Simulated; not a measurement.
# Mn2Li4O6, r2SCAN: a self-consistent calculation at fixed positions

Program: an electronic-structure code (development build), plane waves with its own PAW datasets. The cell matches entry 1514066 of the Crystallography Open Database, at 1.002 times its volume per atom.

## Input

Lengths are in Å, energies in eV and positions fractional. Keys for the starting density, mixing and convergence are left out.

```yaml
crystal:
  lattice:
    - [2.46004545, 4.25626991, 0.0]
    - [2.46004545, -4.25626991, 0.0]
    - [1.66389056, 0.0, -4.73120689]
  atoms:
    - { symbol: Mn, position: [0.1661, 0.8339, 0.0] }
    - { symbol: Mn, position: [0.8339, 0.1661, 0.0] }
    - { symbol: Li, position: [0.5, 0.5, 0.0] }
    - { symbol: Li, position: [0.0, 0.0, 0.5] }
    - { symbol: Li, position: [0.6617, 0.3383, 0.5] }
    - { symbol: Li, position: [0.3383, 0.6617, 0.5] }
    - { symbol: O, position: [0.219, 0.219, 0.774] }
    - { symbol: O, position: [0.781, 0.781, 0.226] }
    - { symbol: O, position: [0.5771, 0.9295, 0.7769] }
    - { symbol: O, position: [0.0705, 0.4229, 0.2231] }
    - { symbol: O, position: [0.4229, 0.0705, 0.2231] }
    - { symbol: O, position: [0.9295, 0.5771, 0.7769] }
kpoints:
  mp_grid: { grid: [5, 5, 4], shift: [0.0, 0.0, 0.5] }
magnetization:
  spin_polarized: false
scf:
  occupations: { method: fermi_dirac }
  lower_state_search: "off"
hamiltonian:
  pseudopotentials: { kind: paw }
  xc: r2scan
basis:
  ecutwfc: 500
```

## Result

- Free energy: -12047.0297 eV per cell, -1003.9191 eV per atom (its zero depends on the PAW datasets)
- Energy extrapolated to zero smearing: -12046.8454 eV per cell
- Valence electrons: 78
- k-points at the start of the run: 30
- Spin: not polarised

Electrons near each atom are the smooth valence density's integral over a sphere (radii in Å: Mn 1.40, Li 1.40, O 0.95). The spheres may overlap, only waves up to 11 Å⁻¹ are summed, and the values aren't ionic charges.

| Atom | Electrons |
|---|---|
| Mn 1 | 15.91 |
| Mn 2 | 15.91 |
| Li 3 | 3.79 |
| Li 4 | 3.50 |
| Li 5 | 3.41 |
| Li 6 | 3.41 |
| O 7 | 5.76 |
| O 8 | 5.76 |
| O 9 | 5.74 |
| O 10 | 5.74 |
| O 11 | 5.74 |
| O 12 | 5.74 |

Long-wave Fourier components of the smooth valence density, as its integral over the cell times exp(-iG·r), in electrons:

| h k l | d, Å | Re | Im |
|---|---|---|---|
| 0 0 1 | 4.731 | 25.6 | 0.00 |
| 1 -1 0 | 4.256 | -11.5 | 0.00 |
| 0 1 0 | 4.075 | 11.8 | 0.00 |
| 1 0 0 | 4.075 | 11.8 | 0.00 |
| 0 1 1 | 3.659 | 10.6 | 0.00 |
| 1 0 1 | 3.659 | 10.6 | 0.00 |
| 1 -1 1 | 3.164 | -9.13 | 0.00 |
| 1 -1 -1 | 3.164 | -9.13 | 0.00 |
| 0 1 -1 | 2.721 | 7.45 | 0.00 |
| 1 0 -1 | 2.721 | 7.45 | 0.00 |
| 1 1 1 | 2.426 | 13.0 | 0.00 |
| 1 -2 0 | 2.421 | -13.2 | 0.00 |
| 2 -1 0 | 2.421 | -13.2 | 0.00 |
| 0 1 2 | 2.367 | 5.41 | 0.00 |

This state isn't known to be the ground state.
